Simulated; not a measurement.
# PtSnEr, r2SCAN: a self-consistent calculation at fixed positions

Program: an electronic-structure code (development build), plane waves with its own PAW datasets. The cell is a known structure type with other elements put in, then strained and with its atoms displaced. It was generated, and needn't be a real material.

## Input

Lengths are in Å, energies in eV and positions fractional. Keys for the starting density, mixing and convergence are left out.

```yaml
crystal:
  lattice:
    - [0.005403, 3.170418, 3.156623]
    - [3.126463, 0.064948, 3.097078]
    - [3.218369, 3.20278, -0.026959]
  atoms:
    - { symbol: Pt, position: [0.492, 0.467594, 0.52379] }
    - { symbol: Sn, position: [0.003375, 0.991008, 0.979335] }
    - { symbol: Er, position: [0.245046, 0.268976, 0.25592] }
kpoints:
  mp_grid: { grid: [5, 5, 5], shift: [0.0, 0.5, 0.0] }
magnetization:
  spin_polarized: false
scf:
  occupations: { method: fermi_dirac, width: 0.0292 }
  lower_state_search: standard
hamiltonian:
  pseudopotentials: { kind: paw }
  xc: r2scan
basis:
  ecutwfc: 500
```

## Result

- Free energy: -30671.6879 eV per cell, -10223.8960 eV per atom (its zero depends on the PAW datasets)
- Energy extrapolated to zero smearing: -30671.6644 eV per cell
- Valence electrons: 54
- k-points at the start of the run: 63
- Spin: not polarised

Electrons near each atom are the smooth valence density's integral over a sphere (radii in Å: Pt 1.40, Sn 1.40, Er 1.40). The spheres may overlap, only waves up to 11 Å⁻¹ are summed, and the values aren't ionic charges.

| Atom | Electrons |
|---|---|
| Pt 1 | 17.12 |
| Sn 2 | 12.50 |
| Er 3 | 20.53 |

Long-wave Fourier components of the smooth valence density, as its integral over the cell times exp(-iG·r), in electrons:

| h k l | d, Å | Re | Im |
|---|---|---|---|
| 0 0 1 | 3.700 | -3.85 | -13.2 |
| 1 1 1 | 3.658 | -1.29 | 16.4 |
| 1 0 0 | 3.651 | -2.75 | -17.1 |
| 0 1 0 | 3.559 | -4.89 | -17.9 |
| 0 1 1 | 3.168 | 4.91 | 4.57 |
| 1 0 1 | 3.153 | 4.74 | -0.13 |
| 1 1 0 | 3.139 | 4.50 | 4.51 |
| 1 1 2 | 2.270 | 25.2 | -0.46 |
| 1 0 -1 | 2.261 | 25.2 | 1.42 |
| 2 1 1 | 2.237 | 25.0 | 0.97 |
| 0 1 -1 | 2.212 | 24.3 | 1.24 |
| 1 -1 0 | 2.201 | 24.4 | 0.11 |
| 1 2 1 | 2.200 | 23.8 | 0.81 |
| 0 1 2 | 1.937 | 0.68 | 11.7 |

This state isn't known to be the ground state.
